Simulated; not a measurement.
# F2Ba2O2Pd, r2SCAN: a self-consistent calculation at fixed positions

Program: an electronic-structure code (development build), plane waves with its own PAW datasets. The cell matches entry 7117865 of the Crystallography Open Database, at 1.030 times its volume per atom.

## Input

Lengths are in Å, energies in eV and positions fractional. Keys for the starting density, mixing and convergence are left out.

```yaml
crystal:
  lattice:
    - [0.0, 4.181432, 0.0]
    - [4.181432, 0.0, 0.0]
    - [2.090716, 2.090716, -7.093577]
  atoms:
    - { symbol: F, position: [0.75, 0.25, 0.5] }
    - { symbol: F, position: [0.25, 0.75, 0.5] }
    - { symbol: Ba, position: [0.3652, 0.3652, 0.2696] }
    - { symbol: Ba, position: [0.6348, 0.6348, 0.7304] }
    - { symbol: O, position: [0.5, 0.0, 0.0] }
    - { symbol: O, position: [0.0, 0.5, 0.0] }
    - { symbol: Pd, position: [0.0, 0.0, 0.0] }
kpoints:
  mp_grid: { grid: [5, 5, 3], shift: [0.0, 0.0, 0.5] }
magnetization:
  spin_polarized: false
scf:
  occupations: { method: fermi_dirac }
  lower_state_search: "off"
hamiltonian:
  pseudopotentials: { kind: paw }
  xc: r2scan
basis:
  ecutwfc: 500
```

## Result

- Free energy: -21679.7533 eV per cell, -3097.1076 eV per atom (its zero depends on the PAW datasets)
- Energy extrapolated to zero smearing: -21679.7149 eV per cell
- Valence electrons: 64
- k-points at the start of the run: 24
- Spin: not polarised

Electrons near each atom are the smooth valence density's integral over a sphere (radii in Å: F 0.96, Ba 1.40, O 0.95, Pd 1.40). The spheres may overlap, only waves up to 11 Å⁻¹ are summed, and the values aren't ionic charges.

| Atom | Electrons |
|---|---|
| F 1 | 6.74 |
| F 2 | 6.74 |
| Ba 3 | 7.39 |
| Ba 4 | 7.39 |
| O 5 | 5.64 |
| O 6 | 5.64 |
| Pd 7 | 17.32 |

Long-wave Fourier components of the smooth valence density, as its integral over the cell times exp(-iG·r), in electrons:

| h k l | d, Å | Re | Im |
|---|---|---|---|
| 0 0 1 | 7.094 | 12.5 | 0.00 |
| 0 1 0 | 4.011 | 6.81 | 0.00 |
| 0 1 1 | 4.011 | 6.81 | 0.00 |
| 1 0 0 | 4.011 | 6.81 | 0.00 |
| 1 0 1 | 4.011 | 6.81 | 0.00 |
| 0 0 2 | 3.547 | 26.1 | 0.00 |
| 0 1 2 | 3.132 | 18.1 | 0.00 |
| 0 1 -1 | 3.132 | 18.1 | 0.00 |
| 1 0 2 | 3.132 | 18.1 | 0.00 |
| 1 0 -1 | 3.132 | 18.1 | 0.00 |
| 1 1 1 | 2.957 | -1.84 | 0.00 |
| 1 -1 0 | 2.957 | -1.84 | 0.00 |
| 1 1 0 | 2.729 | 12.1 | 0.00 |
| 1 1 2 | 2.729 | 12.1 | 0.00 |

This state isn't known to be the ground state.
